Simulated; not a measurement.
# Si4Lu2Pt4, PBE: a self-consistent calculation at fixed positions

Program: an electronic-structure code (development build), plane waves with its own PAW datasets. The cell is strained, with displaced atoms. It was generated, and needn't be a real material.

## Input

Lengths are in Å, energies in eV and positions fractional. Keys for the starting density, mixing and convergence are left out.

```yaml
crystal:
  lattice:
    - [-2.07631, 2.076539, 5.040118]
    - [4.153476, -0.000246, 0.000454]
    - [2.075819, 6.230971, -5.040878]
  atoms:
    - { symbol: Si, position: [0.063169, 0.365108, 0.316414] }
    - { symbol: Si, position: [0.564723, 0.372312, 0.821165] }
    - { symbol: Si, position: [0.447574, 0.642024, 0.193076] }
    - { symbol: Si, position: [0.944521, 0.621373, 0.687369] }
    - { symbol: Lu, position: [0.00144, 0.002608, 0.995785] }
    - { symbol: Lu, position: [0.493813, 0.996661, 0.495342] }
    - { symbol: Pt, position: [0.137632, 0.250847, 0.628199] }
    - { symbol: Pt, position: [0.623115, 0.234521, 0.127277] }
    - { symbol: Pt, position: [0.379623, 0.752988, 0.875372] }
    - { symbol: Pt, position: [0.874607, 0.731573, 0.381373] }
kpoints:
  mp_grid: { grid: [4, 5, 3], shift: [0.0, 0.5, 0.0] }
magnetization:
  spin_polarized: false
scf:
  occupations: { method: fermi_dirac }
  lower_state_search: "off"
hamiltonian:
  pseudopotentials: { kind: paw }
  xc: pbe
basis:
  ecutwfc: 420
```

## Result

- Free energy: -82109.1210 eV per cell, -8210.9121 eV per atom (its zero depends on the PAW datasets)
- Energy extrapolated to zero smearing: -82109.0322 eV per cell
- Valence electrons: 138
- k-points at the start of the run: 31
- Spin: not polarised

Electrons near each atom are the smooth valence density's integral over a sphere (radii in Å: Si 1.40, Lu 1.40, Pt 1.40). The spheres may overlap, only waves up to 11 Å⁻¹ are summed, and the values aren't ionic charges.

| Atom | Electrons |
|---|---|
| Si 1 | 3.79 |
| Si 2 | 3.90 |
| Si 3 | 3.88 |
| Si 4 | 3.84 |
| Lu 5 | 22.73 |
| Lu 6 | 22.75 |
| Pt 7 | 17.30 |
| Pt 8 | 17.32 |
| Pt 9 | 17.30 |
| Pt 10 | 17.31 |

Long-wave Fourier components of the smooth valence density, as its integral over the cell times exp(-iG·r), in electrons:

| h k l | d, Å | Re | Im |
|---|---|---|---|
| 0 0 1 | 7.681 | -0.39 | 0.37 |
| 1 0 0 | 5.224 | -1.34 | -1.56 |
| 1 0 -1 | 5.040 | -17.2 | -0.30 |
| 0 0 2 | 3.841 | 33.8 | 2.45 |
| 0 1 0 | 3.841 | 33.7 | 0.06 |
| 1 0 1 | 3.840 | 34.0 | 1.94 |
| 1 -1 -1 | 3.840 | 32.9 | -0.57 |
| 1 -1 0 | 3.654 | -1.19 | -0.86 |
| 0 1 1 | 3.653 | 2.02 | -1.00 |
| 1 0 -2 | 3.628 | 1.62 | -0.38 |
| 0 1 -1 | 3.252 | 2.22 | -0.95 |
| 1 -1 -2 | 3.251 | -0.37 | -0.40 |
| 1 -1 1 | 2.937 | -4.70 | 5.00 |
| 0 1 2 | 2.937 | -4.95 | 1.33 |

This state isn't known to be the ground state.
